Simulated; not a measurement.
# Er6Ge10, PBE: a self-consistent calculation at fixed positions

Program: an electronic-structure code (development build), plane waves with its own PAW datasets. The cell is a known structure type with other elements put in, then strained and with its atoms displaced. It was generated, and needn't be a real material.

## Input

Lengths are in Å, energies in eV and positions fractional. Keys for the starting density, mixing and convergence are left out.

```yaml
crystal:
  lattice:
    - [-5.68463, 0.033043, 0.005615]
    - [2.835631, 0.019214, 6.717324]
    - [2.792774, 8.518407, 0.042202]
  atoms:
    - { symbol: Er, position: [0.021344, 0.00086, 0.018854] }
    - { symbol: Er, position: [0.275577, 0.507746, 0.508662] }
    - { symbol: Er, position: [0.57441, 0.505702, 0.163905] }
    - { symbol: Er, position: [0.952434, 0.502573, 0.850016] }
    - { symbol: Er, position: [0.350145, 0.016856, 0.662892] }
    - { symbol: Er, position: [0.695634, 0.035781, 0.349549] }
    - { symbol: Ge, position: [0.457559, 0.893086, 0.004863] }
    - { symbol: Ge, position: [0.684787, 0.393865, 0.495158] }
    - { symbol: Ge, position: [0.93626, 0.316886, 0.138259] }
    - { symbol: Ge, position: [0.385487, 0.315185, 0.856088] }
    - { symbol: Ge, position: [0.760414, 0.809841, 0.638317] }
    - { symbol: Ge, position: [0.069154, 0.827355, 0.363491] }
    - { symbol: Ge, position: [0.18112, 0.67032, 0.177869] }
    - { symbol: Ge, position: [0.476209, 0.659087, 0.821288] }
    - { symbol: Ge, position: [0.900253, 0.181292, 0.662768] }
    - { symbol: Ge, position: [0.257225, 0.175273, 0.316255] }
kpoints:
  mp_grid: { grid: [4, 3, 2], shift: [0.0, 0.5, 0.5] }
magnetization:
  spin_polarized: false
scf:
  occupations: { method: fermi_dirac }
  lower_state_search: "off"
hamiltonian:
  pseudopotentials: { kind: paw }
  xc: pbe
basis:
  ecutwfc: 420
```

## Result

- Free energy: -115475.0387 eV per cell, -7217.1899 eV per atom (its zero depends on the PAW datasets)
- Energy extrapolated to zero smearing: -115473.4408 eV per cell
- Valence electrons: 272
- k-points at the start of the run: 12
- Spin: not polarised

Electrons near each atom are the smooth valence density's integral over a sphere (radii in Å: Er 1.40, Ge 1.40). The spheres may overlap, only waves up to 11 Å⁻¹ are summed, and the values aren't ionic charges.

| Atom | Electrons |
|---|---|
| Er 1 | 20.07 |
| Er 2 | 20.11 |
| Er 3 | 20.06 |
| Er 4 | 20.10 |
| Er 5 | 20.08 |
| Er 6 | 20.10 |
| Ge 7 | 13.04 |
| Ge 8 | 13.12 |
| Ge 9 | 13.18 |
| Ge 10 | 13.11 |
| Ge 11 | 13.07 |
| Ge 12 | 13.11 |
| Ge 13 | 13.24 |
| Ge 14 | 13.25 |
| Ge 15 | 13.22 |
| Ge 16 | 13.33 |

Long-wave Fourier components of the smooth valence density, as its integral over the cell times exp(-iG·r), in electrons:

| h k l | d, Å | Re | Im |
|---|---|---|---|
| 0 0 1 | 8.534 | -1.38 | -2.61 |
| 0 1 0 | 6.720 | -2.18 | -5.86 |
| 0 1 1 | 5.307 | -9.56 | 5.34 |
| 0 1 -1 | 5.253 | -6.00 | 12.4 |
| 1 0 0 | 5.029 | -0.87 | -10.6 |
| 1 -1 0 | 5.011 | 1.55 | 7.58 |
| 1 -1 -1 | 4.993 | 7.53 | -0.65 |
| 1 0 -1 | 4.988 | 9.42 | 3.27 |
| 0 0 2 | 4.267 | -5.10 | -5.69 |
| 1 0 1 | 3.883 | 12.3 | -10.8 |
| 1 -1 1 | 3.864 | 0.33 | -5.43 |
| 1 -1 -2 | 3.838 | -1.94 | 12.5 |
| 1 0 -2 | 3.826 | -0.01 | -3.18 |
| 0 1 2 | 3.620 | 3.90 | -0.46 |

This state isn't known to be the ground state.
